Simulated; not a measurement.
# Cr2F6, r2SCAN: a self-consistent calculation at fixed positions

Program: an electronic-structure code (development build), plane waves with its own PAW datasets. The cell matches entry 2102653 of the Crystallography Open Database, at 0.974 times its volume per atom.

## Input

Lengths are in Å, energies in eV and positions fractional. Keys for the starting density, mixing and convergence are left out.

```yaml
crystal:
  lattice:
    - [2.43364402, 1.4050669, 4.37063753]
    - [-2.43364402, 1.4050669, 4.37063753]
    - [0.0, -2.8101338, 4.37063753]
  atoms:
    - { symbol: Cr, position: [0.0, 0.0, 0.0], spin: 3.0 }
    - { symbol: Cr, position: [0.5, 0.5, 0.5], spin: -3.0 }
    - { symbol: F, position: [0.8771, 0.6229, 0.25] }
    - { symbol: F, position: [0.25, 0.8771, 0.6229] }
    - { symbol: F, position: [0.6229, 0.25, 0.8771] }
    - { symbol: F, position: [0.1229, 0.3771, 0.75] }
    - { symbol: F, position: [0.75, 0.1229, 0.3771] }
    - { symbol: F, position: [0.3771, 0.75, 0.1229] }
kpoints:
  mp_grid: { grid: [5, 5, 5], shift: [0.5, 0.5, 0.5] }
magnetization:
  spin_polarized: true
scf:
  occupations: { method: cold, width: 0.1278 }
hamiltonian:
  pseudopotentials: { kind: paw }
  xc: r2scan
basis:
  ecutwfc: 500
```

## Result

- Free energy: -11631.3452 eV per cell, -1453.9181 eV per atom (its zero depends on the PAW datasets)
- Energy extrapolated to zero smearing: -11631.3452 eV per cell
- Valence electrons: 70
- k-points at the start of the run: 23
- Spin: collinear
- Total spin moment of the cell: about 0.0 μB

Electrons near each atom are the smooth valence density's integral over a sphere (radii in Å: Cr 1.40, F 0.96). The spheres may overlap, only waves up to 11 Å⁻¹ are summed, and the values aren't ionic charges. The spin moments are the program's own, from other spheres that don't overlap.

| Atom | Electrons | Spin moment, μB |
|---|---|---|
| Cr 1 | 14.47 | 2.34 |
| Cr 2 | 14.47 | -2.34 |
| F 3 | 6.81 | 0.00 |
| F 4 | 6.81 | 0.00 |
| F 5 | 6.81 | 0.00 |
| F 6 | 6.81 | 0.00 |
| F 7 | 6.81 | 0.00 |
| F 8 | 6.81 | 0.00 |

Long-wave Fourier components of the smooth valence density, as its integral over the cell times exp(-iG·r), in electrons:

| h k l | d, Å | Re | Im |
|---|---|---|---|
| 1 0 1 | 3.546 | 24.7 | 0.00 |
| 1 1 0 | 3.546 | 24.7 | 0.00 |
| 0 1 1 | 3.546 | 24.7 | 0.00 |
| 2 1 1 | 2.588 | 12.6 | 0.00 |
| 1 1 2 | 2.588 | 12.6 | 0.00 |
| 1 2 1 | 2.588 | 12.6 | 0.00 |
| 0 1 -1 | 2.434 | 2.29 | 0.00 |
| 1 0 -1 | 2.434 | 2.29 | 0.00 |
| 1 -1 0 | 2.434 | 2.29 | 0.00 |
| 2 2 2 | 2.185 | -11.8 | 0.00 |
| 1 0 2 | 2.126 | -20.8 | 0.00 |
| 2 0 1 | 2.126 | 20.8 | 0.00 |
| 2 1 0 | 2.126 | -20.8 | 0.00 |
| 0 1 2 | 2.126 | 20.8 | 0.00 |

This state isn't known to be the ground state.
